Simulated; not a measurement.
# Sm8Pd24, a composed functional: a self-consistent calculation at fixed positions

Program: an electronic-structure code (development build), plane waves with its own PAW datasets. The cell is disordered. It was generated, and needn't be a real material.

## Input

Lengths are in Å, energies in eV and positions fractional. Keys for the starting density, mixing and convergence are left out.

```yaml
crystal:
  lattice:
    - [8.196454, 2.664322, 0.011711]
    - [-0.908617, 7.473293, -1.301211]
    - [-1.276177, 1.343149, 9.61856]
  atoms:
    - { symbol: Sm, position: [0.294262, 0.010604, 0.228734] }
    - { symbol: Sm, position: [0.982088, 0.847022, 0.423977] }
    - { symbol: Sm, position: [0.812391, 0.391488, 0.849926] }
    - { symbol: Sm, position: [0.58792, 0.119126, 0.621612] }
    - { symbol: Sm, position: [0.991306, 0.447554, 0.251944] }
    - { symbol: Sm, position: [0.393473, 0.463143, 0.826189] }
    - { symbol: Sm, position: [0.756797, 0.711045, 0.62863] }
    - { symbol: Sm, position: [0.235068, 0.491595, 0.50736] }
    - { symbol: Pd, position: [0.356957, 0.914388, 0.513642] }
    - { symbol: Pd, position: [0.949469, 0.099915, 0.646716] }
    - { symbol: Pd, position: [0.962026, 0.85933, 0.822092] }
    - { symbol: Pd, position: [0.291373, 0.162347, 0.951115] }
    - { symbol: Pd, position: [0.653425, 0.965696, 0.334041] }
    - { symbol: Pd, position: [0.025585, 0.168683, 0.047701] }
    - { symbol: Pd, position: [0.59116, 0.726707, 0.873053] }
    - { symbol: Pd, position: [0.537717, 0.274574, 0.070247] }
    - { symbol: Pd, position: [0.71601, 0.059968, 0.899668] }
    - { symbol: Pd, position: [0.402041, 0.707161, 0.053415] }
    - { symbol: Pd, position: [0.859167, 0.976456, 0.155337] }
    - { symbol: Pd, position: [0.566787, 0.472667, 0.523674] }
    - { symbol: Pd, position: [0.305628, 0.476688, 0.18772] }
    - { symbol: Pd, position: [0.855129, 0.698641, 0.011438] }
    - { symbol: Pd, position: [0.673869, 0.535126, 0.128843] }
    - { symbol: Pd, position: [0.115788, 0.164633, 0.452238] }
    - { symbol: Pd, position: [0.575682, 0.938012, 0.081342] }
    - { symbol: Pd, position: [0.1084, 0.814979, 0.054122] }
    - { symbol: Pd, position: [0.858808, 0.372074, 0.498487] }
    - { symbol: Pd, position: [0.4661, 0.260181, 0.357337] }
    - { symbol: Pd, position: [0.737634, 0.257759, 0.277104] }
    - { symbol: Pd, position: [0.199933, 0.224903, 0.701047] }
    - { symbol: Pd, position: [0.059998, 0.542488, 0.74296] }
    - { symbol: Pd, position: [0.106691, 0.457905, 0.988411] }
kpoints:
  mp_grid: { grid: [2, 3, 2], shift: [0.5, 0.5, 0.0] }
magnetization:
  spin_polarized: false
scf:
  occupations: { method: fermi_dirac }
  lower_state_search: "off"
hamiltonian:
  pseudopotentials: { kind: paw }
  xc: { exchange: { rpw86: 0.82, pbe: 0.18 }, correlation: pbesol }
basis:
  ecutwfc: 420
```

## Result

- Free energy: -234866.4482 eV per cell, -7339.5765 eV per atom (its zero depends on the PAW datasets)
- Energy extrapolated to zero smearing: -234864.0459 eV per cell
- Valence electrons: 560
- k-points at the start of the run: 6
- Spin: not polarised

Electrons near each atom are the smooth valence density's integral over a sphere (radii in Å: Sm 1.40, Pd 1.40). The spheres may overlap, only waves up to 11 Å⁻¹ are summed, and the values aren't ionic charges.

| Atom | Electrons |
|---|---|
| Sm 1 | 13.83 |
| Sm 2 | 13.81 |
| Sm 3 | 13.83 |
| Sm 4 | 13.79 |
| Sm 5 | 13.88 |
| Sm 6 | 13.82 |
| Sm 7 | 13.88 |
| Sm 8 | 13.88 |
| Pd 9 | 17.19 |
| Pd 10 | 17.47 |
| Pd 11 | 17.49 |
| Pd 12 | 17.40 |
| Pd 13 | 17.45 |
| Pd 14 | 17.49 |
| Pd 15 | 17.47 |
| Pd 16 | 17.51 |
| Pd 17 | 17.43 |
| Pd 18 | 17.58 |
| Pd 19 | 17.61 |
| Pd 20 | 17.41 |
| Pd 21 | 17.43 |
| Pd 22 | 17.65 |
| Pd 23 | 17.45 |
| Pd 24 | 17.55 |
| Pd 25 | 17.62 |
| Pd 26 | 17.53 |
| Pd 27 | 17.50 |
| Pd 28 | 17.58 |
| Pd 29 | 17.56 |
| Pd 30 | 17.46 |
| Pd 31 | 17.55 |
| Pd 32 | 17.64 |

Long-wave Fourier components of the smooth valence density, as its integral over the cell times exp(-iG·r), in electrons:

| h k l | d, Å | Re | Im |
|---|---|---|---|
| 0 0 1 | 9.764 | 53.6 | -20.4 |
| 1 0 0 | 8.437 | 15.2 | 23.2 |
| 0 1 0 | 7.502 | 4.11 | -44.2 |
| 1 0 -1 | 6.646 | -4.27 | -24.7 |
| 1 1 0 | 6.218 | -19.3 | 23.5 |
| 1 0 1 | 6.150 | 0.39 | 37.0 |
| 0 1 -1 | 5.956 | 10.6 | 57.8 |
| 0 1 1 | 5.942 | -17.9 | 24.9 |
| 1 1 -1 | 5.393 | -19.5 | 43.2 |
| 1 -1 0 | 5.146 | 24.3 | 14.7 |
| 1 1 1 | 5.108 | -3.49 | -0.31 |
| 0 0 2 | 4.882 | 58.5 | -28.4 |
| 1 -1 -1 | 4.641 | 21.5 | -13.0 |
| 1 -1 1 | 4.468 | -1.16 | 42.6 |

This state isn't known to be the ground state.
